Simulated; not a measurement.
# LuN, r2SCAN: a self-consistent calculation at fixed positions

Program: an electronic-structure code (development build), plane waves with its own PAW datasets. The cell is a known structure type with other elements put in, at an estimated volume. It was generated, and needn't be a real material.

## Input

Lengths are in Å, energies in eV and positions fractional. Keys for the starting density, mixing and convergence are left out.

```yaml
crystal:
  lattice:
    - [0.0, 2.385093, 2.385093]
    - [2.385093, 0.0, 2.385093]
    - [2.385093, 2.385093, 0.0]
  atoms:
    - { symbol: Lu, position: [0.0, 0.0, 0.0] }
    - { symbol: "N", position: [0.5, 0.5, 0.5] }
kpoints:
  mp_grid: { grid: [6, 6, 6], shift: [0.0, 0.0, 0.0] }
magnetization:
  spin_polarized: false
scf:
  occupations: { method: cold, width: 0.1119 }
  lower_state_search: "off"
hamiltonian:
  pseudopotentials: { kind: paw }
  xc: r2scan
basis:
  ecutwfc: 500
```

## Result

- Free energy: -15132.6547 eV per cell, -7566.3273 eV per atom (its zero depends on the PAW datasets)
- Energy extrapolated to zero smearing: -15132.6548 eV per cell
- Valence electrons: 30
- k-points at the start of the run: 16
- Spin: not polarised

Electrons near each atom are the smooth valence density's integral over a sphere (radii in Å: Lu 1.40, N 1.02). The spheres may overlap, only waves up to 11 Å⁻¹ are summed, and the values aren't ionic charges.

| Atom | Electrons |
|---|---|
| Lu 1 | 23.09 |
| N 2 | 4.92 |

Long-wave Fourier components of the smooth valence density, as its integral over the cell times exp(-iG·r), in electrons:

| h k l | d, Å | Re | Im |
|---|---|---|---|
| 0 0 1 | 2.754 | 13.1 | 0.00 |
| 0 1 0 | 2.754 | 13.1 | 0.00 |
| 1 0 0 | 2.754 | 13.1 | 0.00 |
| 1 1 1 | 2.754 | 13.1 | 0.00 |
| 0 1 1 | 2.385 | 17.6 | 0.00 |
| 1 0 1 | 2.385 | 17.6 | 0.00 |
| 1 1 0 | 2.385 | 17.6 | 0.00 |
| 0 1 -1 | 1.687 | 11.6 | 0.00 |
| 1 0 -1 | 1.687 | 11.6 | 0.00 |
| 1 1 2 | 1.687 | 11.6 | 0.00 |
| 1 2 1 | 1.687 | 11.6 | 0.00 |
| 1 -1 0 | 1.687 | 11.6 | 0.00 |
| 2 1 1 | 1.687 | 11.6 | 0.00 |
| 0 1 2 | 1.438 | 7.13 | 0.00 |

This state isn't known to be the ground state.
